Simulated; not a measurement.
# CaSi6, RPBE: a self-consistent calculation at fixed positions

Program: an electronic-structure code (development build), plane waves with its own PAW datasets. The cell is a known structure type with other elements put in, then strained and with its atoms displaced. It was generated, and needn't be a real material.

## Input

Lengths are in Å, energies in eV and positions fractional. Keys for the starting density, mixing and convergence are left out.

```yaml
crystal:
  lattice:
    - [5.018826, -0.145411, -0.032715]
    - [-0.145411, 4.995406, 0.003201]
    - [-0.032715, 0.003201, 5.1803]
  atoms:
    - { symbol: Ca, position: [0.52258, 0.49307, 0.504709] }
    - { symbol: Si, position: [0.034583, 0.013657, 0.316174] }
    - { symbol: Si, position: [0.990443, 0.018979, 0.719087] }
    - { symbol: Si, position: [0.294967, 0.996249, 0.989733] }
    - { symbol: Si, position: [0.695454, 0.992003, 0.040508] }
    - { symbol: Si, position: [0.976557, 0.263997, 0.01702] }
    - { symbol: Si, position: [0.998372, 0.702769, 0.013034] }
kpoints:
  mp_grid: { grid: [4, 4, 4], shift: [0.5, 0.0, 0.0] }
magnetization:
  spin_polarized: false
scf:
  occupations: { method: fermi_dirac, width: 0.0346 }
  lower_state_search: "off"
hamiltonian:
  pseudopotentials: { kind: paw }
  xc: rpbe
basis:
  ecutwfc: 420
```

## Result

- Free energy: -5641.7354 eV per cell, -805.9622 eV per atom (its zero depends on the PAW datasets)
- Energy extrapolated to zero smearing: -5641.7267 eV per cell
- Valence electrons: 34
- k-points at the start of the run: 32
- Spin: not polarised

Electrons near each atom are the smooth valence density's integral over a sphere (radii in Å: Ca 1.40, Si 1.40). The spheres may overlap, only waves up to 11 Å⁻¹ are summed, and the values aren't ionic charges.

| Atom | Electrons |
|---|---|
| Ca 1 | 8.27 |
| Si 2 | 4.53 |
| Si 3 | 4.65 |
| Si 4 | 4.78 |
| Si 5 | 4.74 |
| Si 6 | 5.05 |
| Si 7 | 4.48 |

Long-wave Fourier components of the smooth valence density, as its integral over the cell times exp(-iG·r), in electrons:

| h k l | d, Å | Re | Im |
|---|---|---|---|
| 0 0 1 | 5.180 | 1.23 | -0.60 |
| 1 0 0 | 5.012 | 1.11 | 1.05 |
| 0 1 0 | 4.989 | 1.81 | -0.81 |
| 1 -1 0 | 3.643 | 7.71 | -1.05 |
| 1 0 -1 | 3.625 | 7.62 | -0.33 |
| 0 1 1 | 3.595 | 8.13 | 0.08 |
| 0 1 -1 | 3.592 | 8.03 | 0.76 |
| 1 0 1 | 3.579 | 7.70 | -0.80 |
| 1 1 0 | 3.438 | 7.84 | -1.35 |
| 1 -1 -1 | 2.994 | -7.24 | 0.75 |
| 1 -1 1 | 2.966 | -6.98 | 1.38 |
| 1 1 -1 | 2.875 | -6.52 | 0.17 |
| 1 1 1 | 2.853 | -6.28 | 0.84 |
| 0 0 2 | 2.590 | 6.63 | -0.58 |

This state isn't known to be the ground state.
